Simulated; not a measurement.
# RbCd4Au3, r2SCANh: a self-consistent calculation at fixed positions

Program: an electronic-structure code (development build), plane waves with its own PAW datasets. The cell is a known structure type with other elements put in, at an estimated volume. It was generated, and needn't be a real material.

## Input

Lengths are in Å, energies in eV and positions fractional. Keys for the starting density, mixing and convergence are left out.

```yaml
crystal:
  lattice:
    - [4.459384, 0.0, 0.0]
    - [-2.229692, 3.861943, 0.0]
    - [-2.229692, 1.287314, 12.271807]
  atoms:
    - { symbol: Rb, position: [0.5, 0.5, 0.5] }
    - { symbol: Cd, position: [0.08647, 0.91353, 0.25941] }
    - { symbol: Cd, position: [0.91353, 0.08647, 0.74059] }
    - { symbol: Cd, position: [0.30242, 0.69758, 0.90726] }
    - { symbol: Cd, position: [0.69758, 0.30242, 0.09274] }
    - { symbol: Au, position: [0.231, 0.769, 0.693] }
    - { symbol: Au, position: [0.769, 0.231, 0.307] }
    - { symbol: Au, position: [0.0, 0.0, 0.0] }
kpoints:
  mp_grid: { grid: [3, 3, 1], shift: [0, 0, 0] }
magnetization:
  spin_polarized: false
scf:
  occupations: { method: fermi_dirac }
hamiltonian:
  pseudopotentials: { kind: paw }
  xc: r2scanh
basis:
  ecutwfc: 500
```

## Result

The hybrid ran on the mesh above. Its free energy and density were then corrected to a 5×5×2 mesh, by adding the change that an r2SCAN run showed between the two meshes.

- Free energy: -75837.7072 eV per cell, -9479.7134 eV per atom (its zero depends on the PAW datasets)
- Valence electrons: 146
- k-points at the start of the run: 4
- Spin: not polarised

Electrons near each atom are the smooth valence density's integral over a sphere (radii in Å: Rb 1.40, Cd 1.40, Au 1.40). The spheres may overlap, only waves up to 11 Å⁻¹ are summed, and the values aren't ionic charges.

| Atom | Electrons |
|---|---|
| Rb 1 | 7.48 |
| Cd 2 | 18.82 |
| Cd 3 | 18.82 |
| Cd 4 | 18.76 |
| Cd 5 | 18.76 |
| Au 6 | 17.99 |
| Au 7 | 17.99 |
| Au 8 | 17.89 |

Long-wave Fourier components of the smooth valence density, as its integral over the cell times exp(-iG·r), in electrons:

| h k l | d, Å | Re | Im |
|---|---|---|---|
| 0 0 1 | 12.272 | 27.2 | 0.00 |
| 0 0 2 | 6.136 | -22.9 | 0.00 |
| 0 0 3 | 4.091 | 34.5 | 0.00 |
| 1 0 0 | 3.841 | 28.4 | 0.00 |
| 0 1 0 | 3.841 | 28.4 | 0.00 |
| 1 -1 -1 | 3.841 | 28.4 | 0.00 |
| 1 0 -1 | 3.780 | -17.8 | 0.00 |
| 1 -1 0 | 3.780 | -17.8 | 0.00 |
| 0 1 1 | 3.780 | -17.8 | 0.00 |
| 1 0 1 | 3.561 | 32.8 | 0.00 |
| 1 -1 -2 | 3.561 | 32.8 | 0.00 |
| 0 1 -1 | 3.561 | 32.8 | 0.00 |
| 1 0 -2 | 3.420 | -32.7 | 0.00 |
| 0 1 2 | 3.420 | -32.7 | 0.00 |

This state isn't known to be the ground state.
